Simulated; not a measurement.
# Zn4Tl4Sb4, PBEsol with spin-orbit coupling: a self-consistent calculation at fixed positions

Program: an electronic-structure code (development build), plane waves with its own PAW datasets. The cell is a known structure type with other elements put in, then strained and with its atoms displaced. It was generated, and needn't be a real material.

## Input

Lengths are in Å, energies in eV and positions fractional. Keys for the starting density, mixing and convergence are left out.

```yaml
crystal:
  lattice:
    - [7.80862, -0.004199, 0.011339]
    - [-0.002508, 4.68957, 0.001228]
    - [0.011806, 0.00214, 8.138163]
  atoms:
    - { symbol: Zn, position: [0.865483, 0.750062, 0.397892] }
    - { symbol: Zn, position: [0.660709, 0.304407, 0.952887] }
    - { symbol: Zn, position: [0.284403, 0.747624, 0.052802] }
    - { symbol: Zn, position: [0.19095, 0.195093, 0.578152] }
    - { symbol: Tl, position: [0.509414, 0.761632, 0.65273] }
    - { symbol: Tl, position: [0.991436, 0.294394, 0.176741] }
    - { symbol: Tl, position: [0.001242, 0.762723, 0.825893] }
    - { symbol: Tl, position: [0.553736, 0.20071, 0.323078] }
    - { symbol: Sb, position: [0.709888, 0.792068, 0.092179] }
    - { symbol: Sb, position: [0.769326, 0.201975, 0.598998] }
    - { symbol: Sb, position: [0.180656, 0.725926, 0.396647] }
    - { symbol: Sb, position: [0.321904, 0.268198, 0.876537] }
kpoints:
  mp_grid: { grid: [3, 4, 3], shift: [0.0, 0.0, 0.0] }
magnetization:
  noncollinear: true
  spin_orbit: true
scf:
  occupations: { method: fermi_dirac }
hamiltonian:
  pseudopotentials: { kind: paw_fr }
  xc: pbesol
basis:
  ecutwfc: 420
```

## Result

- Free energy: -84086.8206 eV per cell, -7007.2350 eV per atom (its zero depends on the PAW datasets)
- Energy extrapolated to zero smearing: -84086.7665 eV per cell
- Valence electrons: 160
- k-points at the start of the run: 19
- Spin: spinor wavefunctions, with every site's spin moment under 0.01 μB

Electrons near each atom are the smooth valence density's integral over a sphere (radii in Å: Zn 1.40, Tl 1.40, Sb 1.40). The spheres may overlap, only waves up to 11 Å⁻¹ are summed, and the values aren't ionic charges.

| Atom | Electrons |
|---|---|
| Zn 1 | 11.29 |
| Zn 2 | 11.24 |
| Zn 3 | 11.09 |
| Zn 4 | 11.14 |
| Tl 5 | 11.29 |
| Tl 6 | 11.30 |
| Tl 7 | 11.27 |
| Tl 8 | 11.33 |
| Sb 9 | 13.18 |
| Sb 10 | 13.11 |
| Sb 11 | 13.18 |
| Sb 12 | 13.14 |

Long-wave Fourier components of the smooth valence density, as its integral over the cell times exp(-iG·r), in electrons:

| h k l | d, Å | Re | Im |
|---|---|---|---|
| 0 0 1 | 8.138 | 0.32 | -1.01 |
| 1 0 0 | 7.809 | 1.85 | 3.65 |
| 1 0 1 | 5.643 | -1.57 | -7.03 |
| 1 0 -1 | 5.626 | -15.6 | 8.04 |
| 0 1 0 | 4.690 | 5.10 | 2.02 |
| 0 0 2 | 4.069 | 15.7 | 0.64 |
| 0 1 1 | 4.064 | 2.97 | 2.59 |
| 0 1 -1 | 4.062 | -19.5 | -1.44 |
| 1 -1 0 | 4.022 | -6.86 | -7.01 |
| 1 1 0 | 4.018 | 1.96 | 14.5 |
| 2 0 0 | 3.904 | -21.3 | -9.59 |
| 1 0 2 | 3.613 | 8.00 | 3.25 |
| 1 -1 1 | 3.607 | 4.93 | 9.39 |
| 1 1 1 | 3.606 | 2.74 | 1.84 |

This state isn't known to be the ground state.
